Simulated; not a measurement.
# Ni2F6Na2, PBE +U: a self-consistent calculation at fixed positions

Program: an electronic-structure code (development build), plane waves with its own PAW datasets. The cell is a known structure type with other elements put in, at an estimated volume. It was generated, and needn't be a real material.

## Input

Lengths are in Å, energies in eV and positions fractional. Keys for the starting density, mixing and convergence are left out.

```yaml
crystal:
  lattice:
    - [0.0, 3.95489243, 3.95489243]
    - [3.95489243, 0.0, 3.95489243]
    - [3.95489243, 3.95489243, 0.0]
  atoms:
    - { symbol: Ni, position: [0.0, 0.0, 0.0], spin: 2.0 }
    - { symbol: Ni, position: [0.5, 0.5, 0.5], spin: 2.0 }
    - { symbol: F, position: [0.75, 0.25, 0.25] }
    - { symbol: F, position: [0.25, 0.75, 0.75] }
    - { symbol: F, position: [0.25, 0.75, 0.25] }
    - { symbol: F, position: [0.75, 0.25, 0.75] }
    - { symbol: F, position: [0.25, 0.25, 0.75] }
    - { symbol: F, position: [0.75, 0.75, 0.25] }
    - { symbol: Na, position: [0.25, 0.25, 0.25] }
    - { symbol: Na, position: [0.75, 0.75, 0.75] }
kpoints:
  mp_grid: { grid: [4, 4, 4], shift: [0.0, 0.0, 0.0] }
magnetization:
  spin_polarized: true
scf:
  occupations: { method: fermi_dirac }
hamiltonian:
  pseudopotentials: { kind: paw }
  xc: pbe
  hubbard:
    projectors: all-electron-ortho-atomic
    sites: [{ species: Ni, l: d, u_eff: 2.39 }]
basis:
  ecutwfc: 420
```

## Result

- Free energy: -19506.0578 eV per cell, -1950.6058 eV per atom (its zero depends on the PAW datasets)
- Energy extrapolated to zero smearing: -19506.0578 eV per cell
- Valence electrons: 96
- k-points at the start of the run: 36 (the crystal's symmetry wasn't imposed)
- Spin: collinear
- Total spin moment of the cell: about 0.0 μB

Electrons near each atom are the smooth valence density's integral over a sphere (radii in Å: Ni 1.38, F 0.96, Na 1.40). The spheres may overlap, only waves up to 11 Å⁻¹ are summed, and the values aren't ionic charges. The spin moments are the program's own, from other spheres that don't overlap.

| Atom | Electrons | Spin moment, μB |
|---|---|---|
| Ni 1 | 17.80 | -1.64 |
| Ni 2 | 17.80 | 1.64 |
| F 3 | 6.73 | 0.00 |
| F 4 | 6.73 | 0.00 |
| F 5 | 6.73 | 0.00 |
| F 6 | 6.73 | 0.00 |
| F 7 | 6.73 | 0.00 |
| F 8 | 6.73 | 0.00 |
| Na 9 | 8.11 | 0.00 |
| Na 10 | 8.11 | 0.00 |

Long-wave Fourier components of the smooth valence density, as the integral over the cell of the density times exp(-iG·r), in electrons:

| h k l | d, Å | Re | Im |
|---|---|---|---|
| 0 1 1 | 3.955 | 27.5 | 0.00 |
| 1 0 1 | 3.955 | 27.5 | 0.00 |
| 1 1 0 | 3.955 | 27.5 | 0.00 |
| 0 1 -1 | 2.796 | 28.2 | 0.00 |
| 1 0 -1 | 2.796 | 28.2 | 0.00 |
| 1 1 2 | 2.796 | 28.2 | 0.00 |
| 1 -1 0 | 2.796 | 28.2 | 0.00 |
| 1 2 1 | 2.796 | 28.2 | 0.00 |
| 2 1 1 | 2.796 | 28.2 | 0.00 |
| 0 0 2 | 2.283 | -15.8 | 0.00 |
| 0 2 0 | 2.283 | -15.8 | 0.00 |
| 2 0 0 | 2.283 | -15.8 | 0.00 |
| 2 2 2 | 2.283 | -15.8 | 0.00 |
| 0 2 2 | 1.977 | 55.0 | 0.00 |

This state isn't known to be the ground state.
